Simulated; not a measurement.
# Ag2K4F8, PBE: a self-consistent calculation at fixed positions

Program: an electronic-structure code (development build), plane waves with its own PAW datasets. The cell is strained, with displaced atoms. It was generated, and needn't be a real material.

## Input

Lengths are in Å, energies in eV and positions fractional. Keys for the starting density, mixing and convergence are left out.

```yaml
crystal:
  lattice:
    - [6.081603, 0.021384, -0.030367]
    - [3.018954, -6.19477, 0.04418]
    - [0.031615, 0.060492, -6.384829]
  atoms:
    - { symbol: Ag, position: [0.491389, 0.014229, 0.493974] }
    - { symbol: Ag, position: [0.998147, 0.006097, 0.011609] }
    - { symbol: K, position: [0.13076, 0.725698, 0.482975] }
    - { symbol: K, position: [0.365941, 0.305951, 0.979105] }
    - { symbol: K, position: [0.848271, 0.284345, 0.534615] }
    - { symbol: K, position: [0.65235, 0.718559, 0.021852] }
    - { symbol: F, position: [0.672934, 0.676547, 0.444414] }
    - { symbol: F, position: [0.822284, 0.318801, 0.944592] }
    - { symbol: F, position: [0.32218, 0.334867, 0.589318] }
    - { symbol: F, position: [0.175754, 0.665776, 0.077042] }
    - { symbol: F, position: [0.297152, 0.931198, 0.753944] }
    - { symbol: F, position: [0.223729, 0.042868, 0.24558] }
    - { symbol: F, position: [0.736649, 0.061192, 0.248355] }
    - { symbol: F, position: [0.763449, 0.93476, 0.755584] }
kpoints:
  mp_grid: { grid: [4, 3, 3], shift: [0.5, 0.0, 0.0] }
magnetization:
  spin_polarized: false
scf:
  occupations: { method: fermi_dirac }
  lower_state_search: "off"
hamiltonian:
  pseudopotentials: { kind: paw }
  xc: pbe
basis:
  ecutwfc: 420
```

## Result

- Free energy: -27805.5457 eV per cell, -1986.1104 eV per atom (its zero depends on the PAW datasets)
- Energy extrapolated to zero smearing: -27805.4515 eV per cell
- Valence electrons: 130
- k-points at the start of the run: 18
- Spin: not polarised

Electrons near each atom are the smooth valence density's integral over a sphere (radii in Å: Ag 1.40, K 1.40, F 0.96). The spheres may overlap, only waves up to 11 Å⁻¹ are summed, and the values aren't ionic charges.

| Atom | Electrons |
|---|---|
| Ag 1 | 18.02 |
| Ag 2 | 18.12 |
| K 3 | 7.86 |
| K 4 | 7.89 |
| K 5 | 7.85 |
| K 6 | 7.86 |
| F 7 | 6.67 |
| F 8 | 6.70 |
| F 9 | 6.69 |
| F 10 | 6.68 |
| F 11 | 6.66 |
| F 12 | 6.68 |
| F 13 | 6.69 |
| F 14 | 6.66 |

Long-wave Fourier components of the smooth valence density, as its integral over the cell times exp(-iG·r), in electrons:

| h k l | d, Å | Re | Im |
|---|---|---|---|
| 0 0 1 | 6.384 | 0.97 | -0.62 |
| 0 1 0 | 6.205 | 39.3 | -0.57 |
| 1 0 0 | 5.476 | -0.82 | 0.68 |
| 1 1 0 | 5.446 | 1.24 | 1.65 |
| 0 1 -1 | 4.492 | -4.40 | 2.20 |
| 0 1 1 | 4.408 | 3.32 | -2.90 |
| 1 0 1 | 4.192 | 24.2 | -2.04 |
| 1 1 1 | 4.144 | 27.3 | -2.88 |
| 1 1 -1 | 4.142 | 27.7 | 3.09 |
| 1 0 -1 | 4.121 | 24.3 | 3.72 |
| 1 -1 0 | 3.431 | -0.64 | -0.25 |
| 1 2 0 | 3.409 | 1.53 | -4.77 |
| 0 0 2 | 3.192 | 38.1 | -4.33 |
| 0 2 0 | 3.102 | 10.6 | 0.07 |

This state isn't known to be the ground state.
